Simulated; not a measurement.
# BrScS2, r2SCAN: a self-consistent calculation at fixed positions

Program: an electronic-structure code (development build), plane waves with its own PAW datasets. The cell is a known structure type with other elements put in, then strained and with its atoms displaced. It was generated, and needn't be a real material.

## Input

Lengths are in Å, energies in eV and positions fractional. Keys for the starting density, mixing and convergence are left out.

```yaml
crystal:
  lattice:
    - [1.859825, 3.244743, 0.010228]
    - [-1.858618, 3.244046, -0.004785]
    - [0.029201, -2.15673, 7.31012]
  atoms:
    - { symbol: Br, position: [0.991485, 0.994528, 0.970414] }
    - { symbol: Sc, position: [0.464961, 0.521755, 0.504553] }
    - { symbol: S, position: [0.234971, 0.219399, 0.668348] }
    - { symbol: S, position: [0.802402, 0.779073, 0.312609] }
kpoints:
  mp_grid: { grid: [6, 6, 3], shift: [0.0, 0.0, 0.5] }
magnetization:
  spin_polarized: false
scf:
  occupations: { method: fermi_dirac, width: 0.0102 }
  lower_state_search: "off"
hamiltonian:
  pseudopotentials: { kind: paw }
  xc: r2scan
basis:
  ecutwfc: 500
```

## Result

- Free energy: -6748.2610 eV per cell, -1687.0653 eV per atom (its zero depends on the PAW datasets)
- Energy extrapolated to zero smearing: -6748.2601 eV per cell
- Valence electrons: 30
- k-points at the start of the run: 56
- Spin: not polarised

Electrons near each atom are the smooth valence density's integral over a sphere (radii in Å: Br 1.40, Sc 1.40, S 1.32). The spheres may overlap, only waves up to 11 Å⁻¹ are summed, and the values aren't ionic charges.

| Atom | Electrons |
|---|---|
| Br 1 | 5.83 |
| Sc 2 | 9.78 |
| S 3 | 5.37 |
| S 4 | 5.26 |

Long-wave Fourier components of the smooth valence density, as its integral over the cell times exp(-iG·r), in electrons:

| h k l | d, Å | Re | Im |
|---|---|---|---|
| 0 0 1 | 7.312 | -8.32 | 1.09 |
| 0 0 2 | 3.656 | 6.74 | 0.47 |
| 1 1 -1 | 3.209 | -3.11 | -1.12 |
| 1 0 0 | 3.196 | -2.07 | -1.47 |
| 0 1 0 | 3.188 | -2.29 | 1.01 |
| 1 1 0 | 3.112 | 4.33 | 1.40 |
| 0 1 -1 | 3.100 | 4.03 | -0.86 |
| 1 0 -1 | 3.089 | 3.92 | 2.17 |
| 1 0 1 | 2.791 | 11.6 | 1.53 |
| 1 1 -2 | 2.790 | 12.0 | -0.77 |
| 0 1 1 | 2.773 | 11.6 | -0.20 |
| 1 1 1 | 2.611 | -0.50 | 0.05 |
| 0 1 -2 | 2.607 | -0.90 | -0.53 |
| 1 0 -2 | 2.590 | -0.87 | -2.80 |

This state isn't known to be the ground state.
